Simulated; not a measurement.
# RhSe4SnCu2, a composed functional: a self-consistent calculation at fixed positions

Program: an electronic-structure code (development build), plane waves with its own PAW datasets. The cell is a known structure type with other elements put in, at an estimated volume. It was generated, and needn't be a real material.

## Input

Lengths are in Å, energies in eV and positions fractional. Keys for the starting density, mixing and convergence are left out.

```yaml
crystal:
  lattice:
    - [0.0, 5.70252872, 0.0]
    - [5.70252872, 0.0, 0.0]
    - [2.85126436, 2.85126436, -5.69216528]
  atoms:
    - { symbol: Rh, position: [0.0, 0.0, 0.0] }
    - { symbol: Se, position: [0.3702, 0.3702, 0.7384] }
    - { symbol: Se, position: [0.6298, 0.1086, 0.2616] }
    - { symbol: Se, position: [0.8914, 0.8914, 0.7384] }
    - { symbol: Se, position: [0.1086, 0.6298, 0.2616] }
    - { symbol: Sn, position: [0.5, 0.5, 0.0] }
    - { symbol: Cu, position: [0.75, 0.25, 0.5] }
    - { symbol: Cu, position: [0.25, 0.75, 0.5] }
kpoints:
  mp_grid: { grid: [4, 4, 3], shift: [0.5, 0.5, 0.5] }
magnetization:
  spin_polarized: false
scf:
  occupations: { method: cold, width: 0.1271 }
  lower_state_search: "off"
hamiltonian:
  pseudopotentials: { kind: paw }
  xc: { exchange: b88, correlation: lyp }
basis:
  ecutwfc: 420
```

## Result

- Free energy: -47648.3693 eV per cell, -5956.0462 eV per atom (its zero depends on the PAW datasets)
- Energy extrapolated to zero smearing: -47648.3732 eV per cell
- Valence electrons: 133
- k-points at the start of the run: 16
- Spin: not polarised

Electrons near each atom are the smooth valence density's integral over a sphere (radii in Å: Rh 1.40, Se 1.40, Sn 1.40, Cu 1.40). The spheres may overlap, only waves up to 11 Å⁻¹ are summed, and the values aren't ionic charges.

| Atom | Electrons |
|---|---|
| Rh 1 | 16.30 |
| Se 2 | 15.17 |
| Se 3 | 15.17 |
| Se 4 | 15.17 |
| Se 5 | 15.17 |
| Sn 6 | 12.35 |
| Cu 7 | 18.59 |
| Cu 8 | 18.59 |

Long-wave Fourier components of the smooth valence density, as its integral over the cell times exp(-iG·r), in electrons:

| h k l | d, Å | Re | Im |
|---|---|---|---|
| 0 0 1 | 5.692 | -12.6 | 0.00 |
| 0 1 0 | 5.099 | 5.67 | 0.00 |
| 0 1 1 | 5.099 | 5.67 | 0.00 |
| 1 0 0 | 5.099 | 5.67 | 0.00 |
| 1 0 1 | 5.099 | 5.67 | 0.00 |
| 1 1 1 | 4.032 | -9.32 | 0.00 |
| 1 -1 0 | 4.032 | -9.33 | 0.00 |
| 1 1 0 | 3.290 | 50.5 | 45.7 |
| 1 1 2 | 3.290 | 50.5 | -45.7 |
| 1 -1 1 | 3.290 | 50.5 | 45.7 |
| 1 -1 -1 | 3.290 | 50.5 | -45.7 |
| 0 1 2 | 3.159 | 0.41 | 0.00 |
| 0 1 -1 | 3.159 | 0.42 | 0.00 |
| 1 0 2 | 3.159 | 0.41 | 0.00 |

This state isn't known to be the ground state.
